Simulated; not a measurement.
# NaScTe2, PBE: a self-consistent calculation at fixed positions

Program: an electronic-structure code (development build), plane waves with its own PAW datasets. The cell is strained, with displaced atoms. It was generated, and needn't be a real material.

## Input

Lengths are in Å, energies in eV and positions fractional. Keys for the starting density, mixing and convergence are left out.

```yaml
crystal:
  lattice:
    - [4.13237, -6.1e-05, -0.00166]
    - [-2.066237, 3.57195, -0.000925]
    - [-2.069157, 1.187064, 7.337945]
  atoms:
    - { symbol: Na, position: [0.991478, 7.9e-05, 0.003564] }
    - { symbol: Sc, position: [0.493619, 0.502093, 0.496926] }
    - { symbol: Te, position: [0.24302, 0.755186, 0.734204] }
    - { symbol: Te, position: [0.771905, 0.243989, 0.274403] }
kpoints:
  mp_grid: { grid: [5, 5, 3], shift: [0.0, 0.0, 0.5] }
magnetization:
  spin_polarized: false
scf:
  occupations: { method: fermi_dirac }
  lower_state_search: "off"
hamiltonian:
  pseudopotentials: { kind: paw }
  xc: pbe
basis:
  ecutwfc: 420
```

## Result

- Free energy: -17586.7867 eV per cell, -4396.6967 eV per atom (its zero depends on the PAW datasets)
- Energy extrapolated to zero smearing: -17586.7823 eV per cell
- Valence electrons: 52
- k-points at the start of the run: 38
- Spin: not polarised

Electrons near each atom are the smooth valence density's integral over a sphere (radii in Å: Na 1.40, Sc 1.40, Te 1.40). The spheres may overlap, only waves up to 11 Å⁻¹ are summed, and the values aren't ionic charges.

| Atom | Electrons |
|---|---|
| Na 1 | 8.28 |
| Sc 2 | 9.45 |
| Te 3 | 14.24 |
| Te 4 | 14.27 |

Long-wave Fourier components of the smooth valence density, as its integral over the cell times exp(-iG·r), in electrons:

| h k l | d, Å | Re | Im |
|---|---|---|---|
| 0 0 1 | 7.338 | -5.03 | -0.26 |
| 0 0 2 | 3.669 | -6.96 | 1.12 |
| 1 -1 -1 | 3.531 | -0.05 | 0.29 |
| 1 0 0 | 3.530 | 1.91 | 0.00 |
| 0 1 0 | 3.526 | 0.72 | 0.09 |
| 1 0 -1 | 3.403 | -7.06 | 1.10 |
| 1 -1 0 | 3.402 | -6.88 | 1.78 |
| 0 1 1 | 3.397 | -6.95 | 0.39 |
| 1 -1 -2 | 2.999 | 31.5 | 0.83 |
| 1 0 1 | 2.998 | 31.2 | -0.78 |
| 0 1 -1 | 2.998 | 31.4 | 0.49 |
| 1 0 -2 | 2.778 | 3.37 | 0.63 |
| 1 -1 1 | 2.776 | 4.96 | -0.56 |
| 0 1 2 | 2.772 | 4.35 | -0.63 |

This state isn't known to be the ground state.
